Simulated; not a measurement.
# As8Zn8, r2SCAN: a self-consistent calculation at fixed positions

Program: an electronic-structure code (development build), plane waves with its own PAW datasets. The cell matches entry 4340531 of the Crystallography Open Database, at 0.999 times its volume per atom.

## Input

Lengths are in Å, energies in eV and positions fractional. Keys for the starting density, mixing and convergence are left out.

```yaml
crystal:
  lattice:
    - [5.659401, 0.0, 0.0]
    - [0.0, 7.275731, 0.0]
    - [0.0, 0.0, 7.558166]
  atoms:
    - { symbol: As, position: [0.13827, 0.07273, 0.10086] }
    - { symbol: As, position: [0.36173, 0.92727, 0.60086] }
    - { symbol: As, position: [0.63827, 0.42727, 0.89914] }
    - { symbol: As, position: [0.86173, 0.57273, 0.39914] }
    - { symbol: As, position: [0.86173, 0.92727, 0.89914] }
    - { symbol: As, position: [0.63827, 0.07273, 0.39914] }
    - { symbol: As, position: [0.36173, 0.57273, 0.10086] }
    - { symbol: As, position: [0.13827, 0.42727, 0.60086] }
    - { symbol: Zn, position: [0.54016, 0.61934, 0.63509] }
    - { symbol: Zn, position: [0.95984, 0.38066, 0.13509] }
    - { symbol: Zn, position: [0.04016, 0.88066, 0.36491] }
    - { symbol: Zn, position: [0.45984, 0.11934, 0.86491] }
    - { symbol: Zn, position: [0.45984, 0.38066, 0.36491] }
    - { symbol: Zn, position: [0.04016, 0.61934, 0.86491] }
    - { symbol: Zn, position: [0.95984, 0.11934, 0.63509] }
    - { symbol: Zn, position: [0.54016, 0.88066, 0.13509] }
kpoints:
  mp_grid: { grid: [3, 3, 3], shift: [0.0, 0.0, 0.5] }
magnetization:
  spin_polarized: false
scf:
  occupations: { method: gaussian, width: 0.03 }
  lower_state_search: "off"
hamiltonian:
  pseudopotentials: { kind: paw }
  xc: r2scan
basis:
  ecutwfc: 500
```

## Result

- Free energy: -65525.1537 eV per cell, -4095.3221 eV per atom (its zero depends on the PAW datasets)
- Energy extrapolated to zero smearing: -65525.1537 eV per cell
- Valence electrons: 216
- k-points at the start of the run: 8
- Spin: not polarised

Electrons near each atom are the smooth valence density's integral over a sphere (radii in Å: As 1.40, Zn 1.40). The spheres may overlap, only waves up to 11 Å⁻¹ are summed, and the values aren't ionic charges.

| Atom | Electrons |
|---|---|
| As 1 | 14.22 |
| As 2 | 14.22 |
| As 3 | 14.22 |
| As 4 | 14.22 |
| As 5 | 14.22 |
| As 6 | 14.22 |
| As 7 | 14.22 |
| As 8 | 14.22 |
| Zn 9 | 11.26 |
| Zn 10 | 11.26 |
| Zn 11 | 11.26 |
| Zn 12 | 11.26 |
| Zn 13 | 11.26 |
| Zn 14 | 11.26 |
| Zn 15 | 11.26 |
| Zn 16 | 11.26 |

Long-wave Fourier components of the smooth valence density, as its integral over the cell times exp(-iG·r), in electrons:

| h k l | d, Å | Re | Im |
|---|---|---|---|
| 1 1 1 | 3.846 | 7.68 | 0.00 |
| 1 1 -1 | 3.846 | 7.68 | 0.00 |
| 1 -1 1 | 3.846 | 7.68 | 0.00 |
| 1 -1 -1 | 3.846 | 7.68 | 0.00 |
| 0 0 2 | 3.779 | 18.0 | 0.00 |
| 0 2 0 | 3.638 | 60.3 | 0.00 |
| 0 2 1 | 3.278 | 12.9 | 0.00 |
| 0 2 -1 | 3.278 | -12.9 | 0.00 |
| 1 0 2 | 3.143 | -43.5 | 0.00 |
| 1 0 -2 | 3.143 | 43.5 | 0.00 |
| 1 1 2 | 2.885 | -64.6 | 0.00 |
| 1 1 -2 | 2.885 | 64.6 | 0.00 |
| 1 -1 2 | 2.885 | 64.6 | 0.00 |
| 1 -1 -2 | 2.885 | -64.6 | 0.00 |

This state isn't known to be the ground state.
